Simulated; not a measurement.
# Pb8Nb2, PBE: a self-consistent calculation at fixed positions

Program: an electronic-structure code (development build), plane waves with its own PAW datasets. The cell is a known structure type with other elements put in, at an estimated volume. It was generated, and needn't be a real material.

## Input

Lengths are in Å, energies in eV and positions fractional. Keys for the starting density, mixing and convergence are left out.

```yaml
crystal:
  lattice:
    - [6.35832478, 0.0, 0.0]
    - [3.1791629, -6.64788893, 0.0]
    - [2.53219434, 0.0, -6.64158996]
  atoms:
    - { symbol: Pb, position: [0.49914, 0.55312, 0.8114] }
    - { symbol: Pb, position: [0.94774, 0.55312, 0.6886] }
    - { symbol: Pb, position: [0.50086, 0.44688, 0.1886] }
    - { symbol: Pb, position: [0.05226, 0.44688, 0.3114] }
    - { symbol: Nb, position: [0.06271, 0.87458, 0.75] }
    - { symbol: Nb, position: [0.93729, 0.12542, 0.25] }
    - { symbol: Pb, position: [0.36728, 0.81884, 0.322] }
    - { symbol: Pb, position: [0.81388, 0.81884, 0.178] }
    - { symbol: Pb, position: [0.63272, 0.18116, 0.678] }
    - { symbol: Pb, position: [0.18612, 0.18116, 0.822] }
kpoints:
  mp_grid: { grid: [4, 3, 3], shift: [0.5, 0.0, 0.0] }
magnetization:
  spin_polarized: true
  magnetic_field: 2.09
scf:
  occupations: { method: fermi_dirac }
hamiltonian:
  pseudopotentials: { kind: paw }
  xc: pbe
basis:
  ecutwfc: 420
```

## Result

- Free energy: -104345.6126 eV per cell, -10434.5613 eV per atom (its zero depends on the PAW datasets)
- Energy extrapolated to zero smearing: -104345.4546 eV per cell
- Valence electrons: 138
- k-points at the start of the run: 18
- Spin: collinear
- Total spin moment of the cell: about 0.1 μB

Electrons near each atom are the smooth valence density's integral over a sphere (radii in Å: Pb 1.40, Nb 1.40). The spheres may overlap, only waves up to 11 Å⁻¹ are summed, and the values aren't ionic charges. The spin moments are the program's own, from other spheres that don't overlap.

| Atom | Electrons | Spin moment, μB |
|---|---|---|
| Pb 1 | 12.31 | 0.00 |
| Pb 2 | 12.32 | 0.00 |
| Pb 3 | 12.31 | 0.00 |
| Pb 4 | 12.32 | 0.00 |
| Nb 5 | 11.20 | 0.02 |
| Nb 6 | 11.20 | 0.02 |
| Pb 7 | 12.27 | 0.00 |
| Pb 8 | 12.27 | 0.00 |
| Pb 9 | 12.27 | 0.00 |
| Pb 10 | 12.27 | 0.00 |

Long-wave Fourier components of the smooth valence density, as its integral over the cell times exp(-iG·r), in electrons:

| h k l | d, Å | Re | Im |
|---|---|---|---|
| 0 1 0 | 6.648 | -9.51 | 0.00 |
| 1 0 0 | 5.424 | 11.7 | 0.00 |
| 1 1 0 | 5.424 | 11.7 | 0.00 |
| 1 0 1 | 5.090 | -0.91 | 0.00 |
| 1 1 1 | 5.090 | 0.91 | 0.00 |
| 0 1 1 | 4.699 | 7.79 | 0.00 |
| 0 1 -1 | 4.699 | -7.79 | 0.00 |
| 1 0 -1 | 3.659 | -8.71 | 0.00 |
| 1 1 -1 | 3.659 | 8.70 | 0.00 |
| 1 -1 0 | 3.552 | 9.40 | 0.00 |
| 1 2 0 | 3.552 | 9.41 | 0.00 |
| 1 -1 1 | 3.453 | 49.6 | 0.00 |
| 1 2 1 | 3.453 | -49.6 | 0.00 |
| 1 0 2 | 3.360 | 15.2 | 0.00 |

This state isn't known to be the ground state.
